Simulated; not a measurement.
# Y2O2S, PBE: a self-consistent calculation at fixed positions

Program: an electronic-structure code (development build), plane waves with its own PAW datasets. The cell is a known structure type with other elements put in, at an estimated volume. It was generated, and needn't be a real material.

## Input

Lengths are in Å, energies in eV and positions fractional. Keys for the starting density, mixing and convergence are left out.

```yaml
crystal:
  lattice:
    - [3.780654, 0.0, 0.0]
    - [-1.890327, 3.274143, 0.0]
    - [0.0, 0.0, 6.540281]
  atoms:
    - { symbol: "Y", position: [0.33333, 0.66666, 0.2783] }
    - { symbol: "Y", position: [0.66666, 0.33333, 0.7217] }
    - { symbol: O, position: [0.33333, 0.66666, 0.642] }
    - { symbol: O, position: [0.66666, 0.33333, 0.358] }
    - { symbol: S, position: [0.0, 0.0, 0.0] }
kpoints:
  mp_grid: { grid: [6, 6, 3], shift: [0.0, 0.0, 0.5] }
magnetization:
  spin_polarized: false
scf:
  occupations: { method: fermi_dirac }
  lower_state_search: "off"
hamiltonian:
  pseudopotentials: { kind: paw }
  xc: pbe
basis:
  ecutwfc: 420
```

## Result

- Free energy: -9745.2667 eV per cell, -1949.0533 eV per atom (its zero depends on the PAW datasets)
- Energy extrapolated to zero smearing: -9745.2667 eV per cell
- Valence electrons: 40
- k-points at the start of the run: 17
- Spin: not polarised

Electrons near each atom are the smooth valence density's integral over a sphere (radii in Å: Y 1.40, O 0.95, S 1.32). The spheres may overlap, only waves up to 11 Å⁻¹ are summed, and the values aren't ionic charges.

| Atom | Electrons |
|---|---|
| Y 1 | 9.00 |
| Y 2 | 9.00 |
| O 3 | 5.73 |
| O 4 | 5.73 |
| S 5 | 5.49 |

Long-wave Fourier components of the smooth valence density, as its integral over the cell times exp(-iG·r), in electrons:

| h k l | d, Å | Re | Im |
|---|---|---|---|
| 0 0 1 | 6.540 | -5.20 | 0.00 |
| 0 1 0 | 3.274 | -7.56 | 0.00 |
| 1 0 0 | 3.274 | -7.56 | 0.00 |
| 1 -1 0 | 3.274 | -7.56 | 0.00 |
| 0 0 2 | 3.270 | -9.76 | 0.00 |
| 0 1 1 | 2.928 | 9.04 | 0.00 |
| 0 1 -1 | 2.928 | 3.73 | 0.00 |
| 1 0 1 | 2.928 | 3.73 | 0.00 |
| 1 0 -1 | 2.928 | 9.04 | 0.00 |
| 1 -1 1 | 2.928 | 9.04 | 0.00 |
| 1 -1 -1 | 2.928 | 3.73 | 0.00 |
| 0 1 2 | 2.314 | 9.62 | 0.00 |
| 0 1 -2 | 2.314 | 1.78 | 0.00 |
| 1 0 2 | 2.314 | 1.78 | 0.00 |

This state isn't known to be the ground state.
